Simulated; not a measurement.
# Si4Mo4Mg4, a composed functional: a self-consistent calculation at fixed positions

Program: an electronic-structure code (development build), plane waves with its own PAW datasets. The cell is a known structure type with other elements put in, at an estimated volume. It was generated, and needn't be a real material.

## Input

Lengths are in Å, energies in eV and positions fractional. Keys for the starting density, mixing and convergence are left out.

```yaml
crystal:
  lattice:
    - [6.473632, 0.0, 0.0]
    - [0.0, 3.649346, 0.0]
    - [0.0, 0.0, 7.463703]
  atoms:
    - { symbol: Si, position: [0.77, 0.25, 0.59] }
    - { symbol: Si, position: [0.73, 0.75, 0.09] }
    - { symbol: Si, position: [0.27, 0.25, 0.91] }
    - { symbol: Si, position: [0.23, 0.75, 0.41] }
    - { symbol: Mo, position: [0.022, 0.25, 0.174] }
    - { symbol: Mo, position: [0.478, 0.75, 0.674] }
    - { symbol: Mo, position: [0.522, 0.25, 0.326] }
    - { symbol: Mo, position: [0.978, 0.75, 0.826] }
    - { symbol: Mg, position: [0.148, 0.25, 0.566] }
    - { symbol: Mg, position: [0.352, 0.75, 0.066] }
    - { symbol: Mg, position: [0.648, 0.25, 0.934] }
    - { symbol: Mg, position: [0.852, 0.75, 0.434] }
kpoints:
  mp_grid: { grid: [3, 5, 3], shift: [0.0, 0.0, 0.5] }
magnetization:
  spin_polarized: false
scf:
  occupations: { method: fermi_dirac }
  lower_state_search: "off"
hamiltonian:
  pseudopotentials: { kind: paw }
  xc: { exchange: rpw86, correlation: vwn5 }
basis:
  ecutwfc: 420
```

## Result

- Free energy: -30601.4114 eV per cell, -2550.1176 eV per atom (its zero depends on the PAW datasets)
- Energy extrapolated to zero smearing: -30601.2968 eV per cell
- Valence electrons: 112
- k-points at the start of the run: 12
- Spin: not polarised

Electrons near each atom are the smooth valence density's integral over a sphere (radii in Å: Si 1.40, Mo 1.40, Mg 1.40). The spheres may overlap, only waves up to 11 Å⁻¹ are summed, and the values aren't ionic charges.

| Atom | Electrons |
|---|---|
| Si 1 | 3.89 |
| Si 2 | 3.89 |
| Si 3 | 3.89 |
| Si 4 | 3.89 |
| Mo 5 | 12.60 |
| Mo 6 | 12.60 |
| Mo 7 | 12.60 |
| Mo 8 | 12.60 |
| Mg 9 | 9.80 |
| Mg 10 | 9.80 |
| Mg 11 | 9.80 |
| Mg 12 | 9.80 |

Long-wave Fourier components of the smooth valence density, as its integral over the cell times exp(-iG·r), in electrons:

| h k l | d, Å | Re | Im |
|---|---|---|---|
| 1 0 1 | 4.890 | 0.25 | 0.00 |
| 1 0 -1 | 4.890 | 0.25 | 0.00 |
| 0 0 2 | 3.732 | 2.81 | 0.00 |
| 0 1 1 | 3.278 | -15.1 | 0.00 |
| 0 1 -1 | 3.278 | 15.1 | 0.00 |
| 2 0 0 | 3.237 | 18.2 | 0.00 |
| 1 0 2 | 3.233 | -16.2 | 0.00 |
| 1 0 -2 | 3.233 | 16.2 | 0.00 |
| 2 0 1 | 2.970 | 2.95 | 0.00 |
| 2 0 -1 | 2.970 | -2.95 | 0.00 |
| 1 1 1 | 2.925 | 15.1 | 0.00 |
| 1 1 -1 | 2.925 | 15.1 | 0.00 |
| 1 -1 1 | 2.925 | -15.1 | 0.00 |
| 1 -1 -1 | 2.925 | -15.1 | 0.00 |

This state isn't known to be the ground state.
